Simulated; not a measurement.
# HoN, a composed functional: a self-consistent calculation at fixed positions

Program: an electronic-structure code (development build), plane waves with its own PAW datasets. The cell is a known structure type with other elements put in, at an estimated volume. It was generated, and needn't be a real material.

## Input

Lengths are in Å, energies in eV and positions fractional. Keys for the starting density, mixing and convergence are left out.

```yaml
crystal:
  lattice:
    - [0.0, 2.427534, 2.427534]
    - [2.427534, 0.0, 2.427534]
    - [2.427534, 2.427534, 0.0]
  atoms:
    - { symbol: Ho, position: [0.0, 0.0, 0.0], spin: 4.0 }
    - { symbol: "N", position: [0.5, 0.5, 0.5] }
kpoints:
  mp_grid: { grid: [4, 4, 4], shift: [0, 0, 0] }
magnetization:
  spin_polarized: true
scf:
  occupations: { method: gaussian, width: 0.044 }
hamiltonian:
  pseudopotentials: { kind: paw }
  xc:
    exchange: pbe
    correlation: pbe
    exx: { coeff: 0.173, omega: 0.114 }
basis:
  ecutwfc: 420
```

## Result

The hybrid ran on the mesh above. Its free energy and density were then corrected to a 6×6×6 mesh, by adding the change that a PBE run showed between the two meshes.

- Free energy: -11706.9188 eV per cell, -5853.4594 eV per atom (its zero depends on the PAW datasets)
- Valence electrons: 26
- Spin: collinear
- Total spin moment of the cell: about 4.0 μB

Electrons near each atom are the smooth valence density's integral over a sphere (radii in Å: Ho 1.40, N 1.02). The spheres may overlap, only waves up to 11 Å⁻¹ are summed, and the values aren't ionic charges. The spin moments are the program's own, from other spheres that don't overlap.

| Atom | Electrons | Spin moment, μB |
|---|---|---|
| Ho 1 | 18.94 | 3.96 |
| N 2 | 4.88 | -0.02 |

Long-wave Fourier components of the smooth valence density, as its integral over the cell times exp(-iG·r), in electrons:

| h k l | d, Å | Re | Im |
|---|---|---|---|
| 0 0 1 | 2.803 | 9.46 | 0.00 |
| 0 1 0 | 2.803 | 9.46 | 0.00 |
| 1 0 0 | 2.803 | 9.46 | 0.00 |
| 1 1 1 | 2.803 | 9.46 | 0.00 |
| 0 1 1 | 2.428 | 14.2 | 0.00 |
| 1 0 1 | 2.428 | 14.2 | 0.00 |
| 1 1 0 | 2.428 | 14.2 | 0.00 |
| 0 1 -1 | 1.716 | 8.91 | 0.00 |
| 1 0 -1 | 1.716 | 8.91 | 0.00 |
| 1 1 2 | 1.716 | 8.91 | 0.00 |
| 1 2 1 | 1.716 | 8.91 | 0.00 |
| 1 -1 0 | 1.716 | 8.91 | 0.00 |
| 2 1 1 | 1.716 | 8.91 | 0.00 |
| 0 1 2 | 1.464 | 4.77 | 0.00 |

This state isn't known to be the ground state. An open f shell has many self-consistent states, and a run often ends in a higher one.
